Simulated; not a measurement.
# Cu4Ag4S4, r2SCAN: a self-consistent calculation at fixed positions

Program: an electronic-structure code (development build), plane waves with its own PAW datasets. The cell matches entry 9011276 of the Crystallography Open Database, at 1.002 times its volume per atom. It carries a charge of -2 e.

## Input

Lengths are in Å, energies in eV and positions fractional. Keys for the starting density, mixing and convergence are left out.

```yaml
crystal:
  lattice:
    - [4.04950587, 0.0, 0.0]
    - [0.0, 6.59608171, 0.0]
    - [0.0, 0.0, 7.93491019]
  atoms:
    - { symbol: Cu, position: [0.0, 0.5674, 0.7297] }
    - { symbol: Cu, position: [0.0, 0.4326, 0.2297] }
    - { symbol: Cu, position: [0.5, 0.0663, 0.7424] }
    - { symbol: Cu, position: [0.5, 0.9337, 0.2424] }
    - { symbol: Ag, position: [0.0, 0.944, 0.5] }
    - { symbol: Ag, position: [0.0, 0.056, 0.0] }
    - { symbol: Ag, position: [0.5, 0.4402, 0.9728] }
    - { symbol: Ag, position: [0.5, 0.5598, 0.4728] }
    - { symbol: S, position: [0.0, 0.2161, 0.7215] }
    - { symbol: S, position: [0.0, 0.7839, 0.2215] }
    - { symbol: S, position: [0.5, 0.7133, 0.7594] }
    - { symbol: S, position: [0.5, 0.2867, 0.2594] }
kpoints:
  mp_grid: { grid: [5, 3, 3], shift: [0.5, 0.0, 0.0] }
magnetization:
  spin_polarized: false
scf:
  occupations: { method: gaussian, width: 0.015 }
  lower_state_search: "off"
hamiltonian:
  pseudopotentials: { kind: paw }
  xc: r2scan
total_charge: -2
basis:
  ecutwfc: 500
```

## Result

- Free energy: -60540.5642 eV per cell, -5045.0470 eV per atom (its zero depends on the PAW datasets)
- Energy extrapolated to zero smearing: -60540.5637 eV per cell
- Valence electrons: 178
- k-points at the start of the run: 12
- Spin: not polarised

Electrons near each atom are the smooth valence density's integral over a sphere (radii in Å: Cu 1.40, Ag 1.40, S 1.32). The spheres may overlap, only waves up to 11 Å⁻¹ are summed, and the values aren't ionic charges.

| Atom | Electrons |
|---|---|
| Cu 1 | 18.84 |
| Cu 2 | 18.84 |
| Cu 3 | 18.82 |
| Cu 4 | 18.82 |
| Ag 5 | 18.12 |
| Ag 6 | 18.12 |
| Ag 7 | 18.12 |
| Ag 8 | 18.12 |
| S 9 | 5.62 |
| S 10 | 5.62 |
| S 11 | 5.62 |
| S 12 | 5.62 |

Long-wave Fourier components of the smooth valence density, as the integral over the cell of the density times exp(-iG·r), in electrons:

| h k l | d, Å | Re | Im |
|---|---|---|---|
| 0 1 0 | 6.596 | 0.23 | 0.00 |
| 0 1 1 | 5.072 | 1.82 | -22.0 |
| 0 1 -1 | 5.072 | -1.82 | -22.0 |
| 1 0 0 | 4.050 | -0.03 | 0.00 |
| 0 0 2 | 3.967 | -20.1 | -3.02 |
| 1 1 0 | 3.451 | -1.93 | 0.00 |
| 1 -1 0 | 3.451 | -1.93 | 0.00 |
| 0 1 2 | 3.400 | 1.03 | -4.78 |
| 0 1 -2 | 3.400 | 1.03 | 4.78 |
| 0 2 0 | 3.298 | 69.8 | 0.00 |
| 1 1 1 | 3.165 | -14.8 | -1.03 |
| 1 1 -1 | 3.165 | 14.8 | -1.03 |
| 1 -1 1 | 3.165 | 14.8 | 1.03 |
| 1 -1 -1 | 3.165 | -14.8 | 1.03 |

This state isn't known to be the ground state.
